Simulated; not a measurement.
# O8P2In2, PBE: a self-consistent calculation at fixed positions

Program: an electronic-structure code (development build), plane waves with its own PAW datasets. The cell is strained, with displaced atoms. It was generated, and needn't be a real material.

## Input

Lengths are in Å, energies in eV and positions fractional. Keys for the starting density, mixing and convergence are left out.

```yaml
crystal:
  lattice:
    - [2.774412, 3.908352, 0.032808]
    - [2.596741, -3.78823, 0.142256]
    - [-0.223183, 0.094336, -6.849377]
  atoms:
    - { symbol: O, position: [0.690576, 0.764762, 0.763805] }
    - { symbol: O, position: [0.260041, 0.232515, 0.274196] }
    - { symbol: O, position: [0.715231, 0.671029, 0.193807] }
    - { symbol: O, position: [0.247421, 0.337831, 0.759206] }
    - { symbol: P, position: [0.339221, 0.650127, 0.744587] }
    - { symbol: P, position: [0.605031, 0.344746, 0.261255] }
    - { symbol: In, position: [0.980828, 0.987314, 0.975827] }
    - { symbol: In, position: [0.947724, 0.977383, 0.50844] }
    - { symbol: O, position: [0.26618, 0.773187, 0.934715] }
    - { symbol: O, position: [0.76608, 0.245819, 0.443706] }
    - { symbol: O, position: [0.831628, 0.265119, 0.038405] }
    - { symbol: O, position: [0.258952, 0.713691, 0.54707] }
kpoints:
  mp_grid: { grid: [4, 4, 3], shift: [0.0, 0.0, 0.0] }
magnetization:
  spin_polarized: false
scf:
  occupations: { method: fermi_dirac }
  lower_state_search: "off"
hamiltonian:
  pseudopotentials: { kind: paw }
  xc: pbe
basis:
  ecutwfc: 420
```

## Result

- Free energy: -17242.7310 eV per cell, -1436.8943 eV per atom (its zero depends on the PAW datasets)
- Energy extrapolated to zero smearing: -17242.7310 eV per cell
- Valence electrons: 84
- k-points at the start of the run: 26
- Spin: not polarised

Electrons near each atom are the smooth valence density's integral over a sphere (radii in Å: O 0.95, P 1.39, In 1.40). The spheres may overlap, only waves up to 11 Å⁻¹ are summed, and the values aren't ionic charges.

| Atom | Electrons |
|---|---|
| O 1 | 5.96 |
| O 2 | 5.83 |
| O 3 | 5.90 |
| O 4 | 6.14 |
| P 5 | 11.35 |
| P 6 | 8.02 |
| In 7 | 12.60 |
| In 8 | 11.72 |
| O 9 | 6.02 |
| O 10 | 5.92 |
| O 11 | 5.83 |
| O 12 | 5.94 |

Long-wave Fourier components of the smooth valence density, as the integral over the cell of the density times exp(-iG·r), in electrons:

| h k l | d, Å | Re | Im |
|---|---|---|---|
| 0 0 1 | 6.836 | 1.54 | 3.35 |
| 1 0 0 | 4.496 | 14.0 | 2.40 |
| 0 1 0 | 4.302 | 10.6 | 2.02 |
| 1 -1 0 | 3.844 | 15.4 | 8.62 |
| 1 0 -1 | 3.823 | -7.54 | -0.20 |
| 0 1 -1 | 3.762 | 12.0 | 0.42 |
| 1 0 1 | 3.693 | 10.9 | 1.40 |
| 0 1 1 | 3.532 | -10.9 | 2.84 |
| 0 0 2 | 3.418 | 9.60 | 3.17 |
| 1 -1 1 | 3.395 | -8.42 | -1.38 |
| 1 -1 -1 | 3.308 | 11.7 | -1.10 |
| 0 1 -2 | 2.772 | 13.8 | -2.48 |
| 1 0 -2 | 2.772 | 15.8 | 4.07 |
| 1 1 0 | 2.679 | 15.7 | 0.02 |

This state isn't known to be the ground state.
